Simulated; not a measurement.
# ThCl6Cs2, r2SCAN: a self-consistent calculation at fixed positions

Program: an electronic-structure code (development build), plane waves with its own PAW datasets. The cell is a known structure type with other elements put in, at an estimated volume, with no exact symmetry. It was generated, and needn't be a real material.

## Input

Lengths are in Å, energies in eV and positions fractional. Keys for the starting density, mixing and convergence are left out.

```yaml
crystal:
  lattice:
    - [7.81783887, -0.01987264, -0.03889939]
    - [-3.92613003, 6.75762616, -0.10694463]
    - [-0.03084777, -0.11573855, 6.06301206]
  atoms:
    - { symbol: Th, position: [0.018072, 0.014139, 0.001681] }
    - { symbol: Cl, position: [0.178254, 0.828889, 0.257218] }
    - { symbol: Cl, position: [0.173283, 0.353005, 0.264311] }
    - { symbol: Cl, position: [0.641801, 0.828059, 0.260893] }
    - { symbol: Cl, position: [0.814928, 0.170572, 0.753739] }
    - { symbol: Cl, position: [0.368685, 0.187435, 0.752127] }
    - { symbol: Cl, position: [0.826642, 0.649775, 0.746602] }
    - { symbol: Cs, position: [0.327874, 0.665591, 0.746378] }
    - { symbol: Cs, position: [0.661913, 0.330355, 0.256834] }
kpoints:
  mp_grid: { grid: [3, 3, 3], shift: [0.5, 0.5, 0.0] }
magnetization:
  spin_polarized: false
scf:
  occupations: { method: fermi_dirac }
  lower_state_search: "off"
hamiltonian:
  pseudopotentials: { kind: paw }
  xc: r2scan
basis:
  ecutwfc: 500
```

## Result

- Free energy: -31139.0797 eV per cell, -3459.8977 eV per atom (its zero depends on the PAW datasets)
- Energy extrapolated to zero smearing: -31139.0797 eV per cell
- Valence electrons: 72
- k-points at the start of the run: 14
- Spin: not polarised

Electrons near each atom are the smooth valence density's integral over a sphere (radii in Å: Th 1.40, Cl 1.28, Cs 1.40). The spheres may overlap, only waves up to 11 Å⁻¹ are summed, and the values aren't ionic charges.

| Atom | Electrons |
|---|---|
| Th 1 | 8.28 |
| Cl 2 | 6.20 |
| Cl 3 | 6.22 |
| Cl 4 | 6.18 |
| Cl 5 | 6.19 |
| Cl 6 | 6.20 |
| Cl 7 | 6.20 |
| Cs 8 | 6.67 |
| Cs 9 | 6.67 |

Long-wave Fourier components of the smooth valence density, as its integral over the cell times exp(-iG·r), in electrons:

| h k l | d, Å | Re | Im |
|---|---|---|---|
| 1 -1 0 | 6.779 | 4.93 | -0.35 |
| 1 0 0 | 6.748 | 4.80 | -0.76 |
| 0 1 0 | 6.744 | 5.94 | -1.01 |
| 0 0 1 | 6.059 | 6.90 | -0.06 |
| 0 1 -1 | 4.595 | 5.91 | -0.33 |
| 1 0 -1 | 4.572 | 8.41 | -0.36 |
| 1 -1 1 | 4.541 | 8.06 | -0.69 |
| 1 -1 -1 | 4.495 | 4.87 | -0.32 |
| 1 0 1 | 4.448 | 4.73 | -0.72 |
| 0 1 1 | 4.425 | 7.94 | -1.50 |
| 2 -1 0 | 3.909 | 5.69 | -0.49 |
| 1 -2 0 | 3.906 | 5.40 | 0.71 |
| 1 1 0 | 3.888 | 5.44 | 0.27 |
| 2 -2 0 | 3.390 | -12.0 | -0.74 |

This state isn't known to be the ground state.
